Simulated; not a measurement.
# Ag3Tb3Ge3, a composed functional: a self-consistent calculation at fixed positions

Program: an electronic-structure code (development build), plane waves with its own PAW datasets. The cell is disordered. It was generated, and needn't be a real material.

## Input

Lengths are in Å, energies in eV and positions fractional. Keys for the starting density, mixing and convergence are left out.

```yaml
crystal:
  lattice:
    - [5.753459, -0.115726, -0.201057]
    - [0.288395, 5.694199, -0.006523]
    - [-1.110263, -0.843024, 5.888538]
  atoms:
    - { symbol: Ag, position: [0.903024, 0.210607, 0.037657] }
    - { symbol: Tb, position: [0.238619, 0.675114, 0.861738] }
    - { symbol: Tb, position: [0.374414, 0.817102, 0.407963] }
    - { symbol: Tb, position: [0.821413, 0.723566, 0.158415] }
    - { symbol: Ge, position: [0.278294, 0.182212, 0.873949] }
    - { symbol: Ge, position: [0.750715, 0.611103, 0.686461] }
    - { symbol: Ge, position: [0.968215, 0.368891, 0.454148] }
    - { symbol: Ag, position: [0.864321, 0.009459, 0.609508] }
    - { symbol: Ag, position: [0.412411, 0.330814, 0.519313] }
kpoints:
  mp_grid: { grid: [3, 3, 3], shift: [0.0, 0.0, 0.5] }
magnetization:
  spin_polarized: false
scf:
  occupations: { method: fermi_dirac }
  lower_state_search: "off"
hamiltonian:
  pseudopotentials: { kind: paw }
  xc: { exchange: { slater: 0.71, rpbe: 0.29 }, correlation: pbesol }
basis:
  ecutwfc: 420
```

## Result

- Free energy: -64330.4381 eV per cell, -7147.8265 eV per atom (its zero depends on the PAW datasets)
- Energy extrapolated to zero smearing: -64329.2816 eV per cell
- Valence electrons: 156
- k-points at the start of the run: 14
- Spin: not polarised

Electrons near each atom are the smooth valence density's integral over a sphere (radii in Å: Ag 1.40, Tb 1.40, Ge 1.40). The spheres may overlap, only waves up to 11 Å⁻¹ are summed, and the values aren't ionic charges.

| Atom | Electrons |
|---|---|
| Ag 1 | 18.18 |
| Tb 2 | 17.05 |
| Tb 3 | 17.00 |
| Tb 4 | 17.00 |
| Ge 5 | 12.89 |
| Ge 6 | 13.31 |
| Ge 7 | 13.21 |
| Ag 8 | 18.32 |
| Ag 9 | 18.26 |

Long-wave Fourier components of the smooth valence density, as its integral over the cell times exp(-iG·r), in electrons:

| h k l | d, Å | Re | Im |
|---|---|---|---|
| 0 0 1 | 5.847 | -15.6 | 15.6 |
| 0 1 0 | 5.637 | -3.51 | 0.66 |
| 1 0 0 | 5.624 | 17.3 | 3.12 |
| 1 0 -1 | 4.567 | 7.87 | 1.07 |
| 0 1 -1 | 4.392 | -3.40 | 3.23 |
| 1 -1 0 | 3.985 | 9.49 | 12.3 |
| 1 1 0 | 3.978 | 0.81 | -6.83 |
| 0 1 1 | 3.790 | 8.66 | 1.46 |
| 1 1 -1 | 3.763 | 13.2 | -12.7 |
| 1 0 1 | 3.681 | 25.8 | -2.31 |
| 1 -1 -1 | 3.367 | -6.29 | -12.0 |
| 1 -1 1 | 3.223 | -0.66 | 10.3 |
| 1 1 1 | 2.959 | -10.3 | 3.34 |
| 0 0 2 | 2.923 | 24.5 | -1.47 |

This state isn't known to be the ground state.
